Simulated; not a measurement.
# GeH4, r2SCAN: a self-consistent calculation at fixed positions

Program: an electronic-structure code (development build), plane waves with its own PAW datasets. The system is an isolated atom, molecule or cluster in a periodic box.

## Input

Lengths are in Å, energies in eV and positions fractional. Keys for the starting density, mixing and convergence are left out.

```yaml
crystal:
  lattice:
    - [14.183389, 0.0, 0.0]
    - [0.0, 13.932419, 0.0]
    - [0.0, 0.0, 13.961889]
  atoms:
    - { symbol: Ge, position: [0.487861438, 0.477177107, 0.514779683] }
    - { symbol: H, position: [0.587677848, 0.45692091, 0.552252849] }
    - { symbol: H, position: [0.412322152, 0.449645522, 0.581136521] }
    - { symbol: H, position: [0.48120592, 0.580250524, 0.488547249] }
    - { symbol: H, position: [0.479421559, 0.419749476, 0.418863479] }
kpoints:
  mp_grid: { grid: [1, 1, 1], shift: [0.0, 0.0, 0.0] }
magnetization:
  spin_polarized: false
scf:
  occupations: { method: gaussian, width: 0.0135 }
  lower_state_search: "off"
hamiltonian:
  pseudopotentials: { kind: paw }
  xc: r2scan
basis:
  ecutwfc: 500
```

## Result

- Free energy: -4366.0595 eV per cell, -873.2119 eV per atom (its zero depends on the PAW datasets)
- Energy extrapolated to zero smearing: -4366.0595 eV per cell
- Valence electrons: 18
- k-points at the start of the run: 1
- Spin: not polarised

Electrons near each atom are the smooth valence density's integral over a sphere (radii in Å: Ge 1.40, H 0.66). The spheres may overlap, only waves up to 11 Å⁻¹ are summed, and the values aren't ionic charges.

| Atom | Electrons |
|---|---|
| Ge 1 | 13.67 |
| H 2 | 0.69 |
| H 3 | 0.73 |
| H 4 | 0.72 |
| H 5 | 0.68 |

Long-wave Fourier components of the smooth valence density, as its integral over the cell times exp(-iG·r), in electrons:

| h k l | d, Å | Re | Im |
|---|---|---|---|
| 1 0 0 | 14.183 | -17.3 | -1.28 |
| 0 0 1 | 13.962 | -17.3 | 1.49 |
| 0 1 0 | 13.932 | -17.1 | -2.53 |
| 1 0 1 | 9.950 | 16.7 | -0.16 |
| 1 0 -1 | 9.950 | 16.5 | 2.54 |
| 1 1 0 | 9.939 | 16.3 | 3.59 |
| 1 -1 0 | 9.939 | 16.7 | -1.19 |
| 0 1 1 | 9.862 | 16.7 | 0.87 |
| 0 1 -1 | 9.862 | 16.2 | 3.84 |
| 1 1 1 | 8.097 | -16.0 | -2.02 |
| 1 1 -1 | 8.097 | -15.4 | -4.68 |
| 1 -1 1 | 8.097 | -15.9 | 2.47 |
| 1 -1 -1 | 8.097 | -16.1 | -0.27 |
| 2 0 0 | 7.092 | 15.4 | 2.40 |

This state isn't known to be the ground state.
